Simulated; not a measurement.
# CaGe2Bi2, PBEsol: a self-consistent calculation at fixed positions

Program: an electronic-structure code (development build), plane waves with its own PAW datasets. The cell is a known structure type with other elements put in, at an estimated volume. It was generated, and needn't be a real material.

## Input

Lengths are in Å, energies in eV and positions fractional. Keys for the starting density, mixing and convergence are left out.

```yaml
crystal:
  lattice:
    - [4.805448, 0.0, 0.0]
    - [-2.402724, 4.161642, 0.0]
    - [0.0, 0.0, 7.783776]
  atoms:
    - { symbol: Ca, position: [0.0, 0.0, 0.0] }
    - { symbol: Ge, position: [0.3333, 0.6667, 0.6301] }
    - { symbol: Ge, position: [0.6667, 0.3333, 0.3699] }
    - { symbol: Bi, position: [0.3333, 0.6667, 0.2413] }
    - { symbol: Bi, position: [0.6667, 0.3333, 0.7587] }
kpoints:
  mp_grid: { grid: [4, 4, 3], shift: [0.0, 0.0, 0.0] }
magnetization:
  spin_polarized: false
scf:
  occupations: { method: fermi_dirac }
  lower_state_search: "off"
hamiltonian:
  pseudopotentials: { kind: paw }
  xc: pbesol
basis:
  ecutwfc: 420
```

## Result

- Free energy: -34784.8514 eV per cell, -6956.9703 eV per atom (its zero depends on the PAW datasets)
- Energy extrapolated to zero smearing: -34784.8101 eV per cell
- Valence electrons: 68
- k-points at the start of the run: 17
- Spin: not polarised

Electrons near each atom are the smooth valence density's integral over a sphere (radii in Å: Ca 1.40, Ge 1.40, Bi 1.40). The spheres may overlap, only waves up to 11 Å⁻¹ are summed, and the values aren't ionic charges.

| Atom | Electrons |
|---|---|
| Ca 1 | 8.32 |
| Ge 2 | 12.59 |
| Ge 3 | 12.59 |
| Bi 4 | 12.89 |
| Bi 5 | 12.89 |

Long-wave Fourier components of the smooth valence density, as its integral over the cell times exp(-iG·r), in electrons:

| h k l | d, Å | Re | Im |
|---|---|---|---|
| 0 0 1 | 7.784 | -7.55 | 0.00 |
| 0 1 0 | 4.162 | -14.8 | 0.00 |
| 1 0 0 | 4.162 | -14.8 | 0.00 |
| 1 -1 0 | 4.162 | -14.8 | 0.00 |
| 0 0 2 | 3.892 | -14.6 | 0.00 |
| 0 1 1 | 3.670 | 16.2 | 0.00 |
| 0 1 -1 | 3.670 | 10.1 | 0.00 |
| 1 0 1 | 3.670 | 10.1 | 0.00 |
| 1 0 -1 | 3.670 | 16.2 | 0.00 |
| 1 -1 1 | 3.670 | 16.2 | 0.00 |
| 1 -1 -1 | 3.670 | 10.1 | 0.00 |
| 0 1 2 | 2.843 | 30.8 | 0.00 |
| 0 1 -2 | 2.843 | -4.21 | 0.00 |
| 1 0 2 | 2.843 | -4.21 | 0.00 |

This state isn't known to be the ground state.
